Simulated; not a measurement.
# TbPb3, RPBE: a self-consistent calculation at fixed positions

Program: an electronic-structure code (development build), plane waves with its own PAW datasets. The cell matches entry 1522522 of the Crystallography Open Database, at 1.037 times its volume per atom.

## Input

Lengths are in Å, energies in eV and positions fractional. Keys for the starting density, mixing and convergence are left out.

```yaml
crystal:
  lattice:
    - [4.872202, 0.0, 0.0]
    - [0.0, 4.872202, 0.0]
    - [0.0, 0.0, 4.872202]
  atoms:
    - { symbol: Tb, position: [0.0, 0.0, 0.0] }
    - { symbol: Pb, position: [0.0, 0.5, 0.5] }
    - { symbol: Pb, position: [0.5, 0.0, 0.5] }
    - { symbol: Pb, position: [0.5, 0.5, 0.0] }
kpoints:
  mp_grid: { grid: [4, 4, 4], shift: [0.5, 0.5, 0.5] }
magnetization:
  spin_polarized: false
scf:
  occupations: { method: fermi_dirac, width: 0.0145 }
  lower_state_search: "off"
hamiltonian:
  pseudopotentials: { kind: paw }
  xc: rpbe
basis:
  ecutwfc: 420
```

## Result

- Free energy: -45715.7356 eV per cell, -11428.9339 eV per atom (its zero depends on the PAW datasets)
- Energy extrapolated to zero smearing: -45715.7176 eV per cell
- Valence electrons: 61
- k-points at the start of the run: 4
- Spin: not polarised

Electrons near each atom are the smooth valence density's integral over a sphere (radii in Å: Tb 1.40, Pb 1.40). The spheres may overlap, only waves up to 11 Å⁻¹ are summed, and the values aren't ionic charges.

| Atom | Electrons |
|---|---|
| Tb 1 | 16.83 |
| Pb 2 | 12.04 |
| Pb 3 | 12.04 |
| Pb 4 | 12.04 |

Long-wave Fourier components of the smooth valence density, as its integral over the cell times exp(-iG·r), in electrons:

| h k l | d, Å | Re | Im |
|---|---|---|---|
| 0 0 1 | 4.872 | 4.52 | 0.00 |
| 0 1 0 | 4.872 | 4.52 | 0.00 |
| 1 0 0 | 4.872 | 4.52 | 0.00 |
| 0 1 1 | 3.445 | 4.23 | 0.00 |
| 0 1 -1 | 3.445 | 4.23 | 0.00 |
| 1 0 1 | 3.445 | 4.23 | 0.00 |
| 1 0 -1 | 3.445 | 4.23 | 0.00 |
| 1 1 0 | 3.445 | 4.23 | 0.00 |
| 1 -1 0 | 3.445 | 4.23 | 0.00 |
| 1 1 1 | 2.813 | 31.9 | 0.00 |
| 1 1 -1 | 2.813 | 31.9 | 0.00 |
| 1 -1 1 | 2.813 | 31.9 | 0.00 |
| 1 -1 -1 | 2.813 | 31.9 | 0.00 |
| 0 0 2 | 2.436 | 27.1 | 0.00 |

A later search on this cell and these settings reached a state 31 meV per atom lower, so the state above isn't the ground state.
